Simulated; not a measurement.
# Li2PbSbS4, r2SCAN0: a self-consistent calculation at fixed positions

Program: an electronic-structure code (development build), plane waves with its own PAW datasets. The cell is a known structure type with other elements put in, then strained and with its atoms displaced. It was generated, and needn't be a real material.

## Input

Lengths are in Å, energies in eV and positions fractional. Keys for the starting density, mixing and convergence are left out.

```yaml
crystal:
  lattice:
    - [-3.259033, 3.311507, 3.540097]
    - [3.464349, -3.349386, 3.743306]
    - [3.293897, 3.38425, -3.571748]
  atoms:
    - { symbol: Li, position: [0.755664, 0.256047, 0.498553] }
    - { symbol: Li, position: [0.253206, 0.75339, 0.503267] }
    - { symbol: Pb, position: [0.497778, 0.492876, 0.001841] }
    - { symbol: Sb, position: [0.005699, 0.997436, 0.998784] }
    - { symbol: S, position: [0.340505, 0.345116, 0.378948] }
    - { symbol: S, position: [0.658684, 0.043911, 0.009772] }
    - { symbol: S, position: [0.966471, 0.959308, 0.613897] }
    - { symbol: S, position: [0.036132, 0.650001, 0.01246] }
kpoints:
  mp_grid: { grid: [2, 2, 2], shift: [0, 0, 0] }
magnetization:
  spin_polarized: false
scf:
  occupations: { method: fermi_dirac, width: 0.0578 }
hamiltonian:
  pseudopotentials: { kind: paw }
  xc: r2scan0
basis:
  ecutwfc: 500
```

## Result

The hybrid ran on the mesh above. Its free energy and density were then corrected to a 4×4×4 mesh, by adding the change that an r2SCAN run showed between the two meshes.

- Free energy: -22452.9029 eV per cell, -2806.6129 eV per atom (its zero depends on the PAW datasets)
- Valence electrons: 59
- k-points at the start of the run: 8
- Spin: not polarised

Electrons near each atom are the smooth valence density's integral over a sphere (radii in Å: Li 1.40, Pb 1.40, Sb 1.40, S 1.32). The spheres may overlap, only waves up to 11 Å⁻¹ are summed, and the values aren't ionic charges.

| Atom | Electrons |
|---|---|
| Li 1 | 2.64 |
| Li 2 | 2.69 |
| Pb 3 | 11.87 |
| Sb 4 | 14.03 |
| S 5 | 5.58 |
| S 6 | 5.60 |
| S 7 | 5.61 |
| S 8 | 5.54 |

Long-wave Fourier components of the smooth valence density, as its integral over the cell times exp(-iG·r), in electrons:

| h k l | d, Å | Re | Im |
|---|---|---|---|
| 0 1 0 | 5.086 | 4.64 | -0.45 |
| 0 1 -1 | 4.952 | 4.55 | -0.83 |
| 1 0 0 | 4.902 | 5.01 | -0.63 |
| 1 0 -1 | 4.821 | 4.33 | -0.33 |
| 0 0 1 | 4.779 | 19.9 | -0.80 |
| 1 -1 0 | 4.728 | 19.6 | -0.98 |
| 1 1 -1 | 3.638 | 9.52 | 0.43 |
| 1 -1 -1 | 3.375 | 12.1 | -0.84 |
| 1 -1 1 | 3.348 | 12.4 | -0.45 |
| 0 2 -1 | 2.948 | 19.4 | -7.87 |
| 1 1 0 | 2.938 | 19.1 | 8.41 |
| 1 1 -2 | 2.853 | 18.3 | 7.84 |
| 0 1 1 | 2.839 | -0.23 | 4.85 |
| 1 -2 0 | 2.827 | -0.10 | 4.78 |

This state isn't known to be the ground state.
